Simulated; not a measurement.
# BiC4F6, r2SCAN +U: a self-consistent calculation at fixed positions

Program: an electronic-structure code (development build), plane waves with its own PAW datasets. The cell is a known structure type with other elements put in, then strained and with its atoms displaced. It was generated, and needn't be a real material.

## Input

Lengths are in Å, energies in eV and positions fractional. Keys for the starting density, mixing and convergence are left out.

```yaml
crystal:
  lattice:
    - [4.971861, 0.018601, -0.021532]
    - [-1.676324, 5.525634, 0.0159]
    - [-2.15513, -2.359012, 5.648537]
  atoms:
    - { symbol: Bi, position: [0.987405, 0.975471, 0.979176] }
    - { symbol: C, position: [0.231334, 0.133662, 0.82159] }
    - { symbol: C, position: [0.774568, 0.854763, 0.163086] }
    - { symbol: F, position: [0.389032, 0.031952, 0.744373] }
    - { symbol: F, position: [0.572836, 0.012231, 0.277062] }
    - { symbol: C, position: [0.192087, 0.339191, 0.747196] }
    - { symbol: C, position: [0.81886, 0.67266, 0.249797] }
    - { symbol: F, position: [0.338645, 0.394169, 0.611717] }
    - { symbol: F, position: [0.661058, 0.589024, 0.403775] }
    - { symbol: F, position: [0.03262, 0.486623, 0.791966] }
    - { symbol: F, position: [0.946112, 0.53903, 0.197811] }
kpoints:
  mp_grid: { grid: [4, 4, 3], shift: [0.0, 0.0, 0.0] }
magnetization:
  spin_polarized: false
scf:
  occupations: { method: tetrahedron }
  lower_state_search: "off"
hamiltonian:
  pseudopotentials: { kind: paw }
  xc: r2scan
  hubbard:
    projectors: all-electron-ortho-atomic
    sites: [{ species: C, l: p, u_eff: 1.48 }]
basis:
  ecutwfc: 500
```

## Result

- Free energy: -18256.0653 eV per cell, -1659.6423 eV per atom (its zero depends on the PAW datasets)
- Valence electrons: 73
- k-points at the start of the run: 26
- Spin: not polarised

Electrons near each atom are the smooth valence density's integral over a sphere (radii in Å: Bi 1.40, C 1.06, F 0.96). The spheres may overlap, only waves up to 11 Å⁻¹ are summed, and the values aren't ionic charges.

| Atom | Electrons |
|---|---|
| Bi 1 | 13.22 |
| C 2 | 5.09 |
| C 3 | 4.20 |
| F 4 | 6.95 |
| F 5 | 6.63 |
| C 6 | 4.98 |
| C 7 | 5.50 |
| F 8 | 6.83 |
| F 9 | 6.68 |
| F 10 | 6.82 |
| F 11 | 7.03 |

Eigenvalues of the Hubbard occupation matrices (for one spin):

- C 2 2p: 0.37 0.53 0.59
- C 3 2p: 0.40 0.54 0.58
- C 6 2p: 0.30 0.42 0.52
- C 7 2p: 0.33 0.43 0.48

Long-wave Fourier components of the smooth valence density, as its integral over the cell times exp(-iG·r), in electrons:

| h k l | d, Å | Re | Im |
|---|---|---|---|
| 0 0 1 | 5.643 | 7.22 | 2.31 |
| 0 1 0 | 5.109 | 2.31 | 0.82 |
| 0 1 -1 | 4.816 | -0.11 | 1.96 |
| 1 0 -1 | 4.491 | -5.80 | -1.39 |
| 1 0 0 | 4.276 | 8.36 | 0.56 |
| 1 -1 0 | 4.234 | 9.69 | -5.64 |
| 1 -1 -1 | 3.598 | 2.97 | -3.73 |
| 0 1 1 | 3.222 | 25.9 | 2.81 |
| 1 -1 1 | 3.209 | -1.34 | 1.74 |
| 1 1 -1 | 3.186 | 4.72 | 1.71 |
| 1 0 -2 | 3.053 | 8.87 | 2.24 |
| 0 1 -2 | 3.005 | 6.22 | -1.20 |
| 1 0 1 | 2.856 | 36.9 | 2.13 |
| 0 0 2 | 2.821 | -14.7 | 2.31 |

This state isn't known to be the ground state.
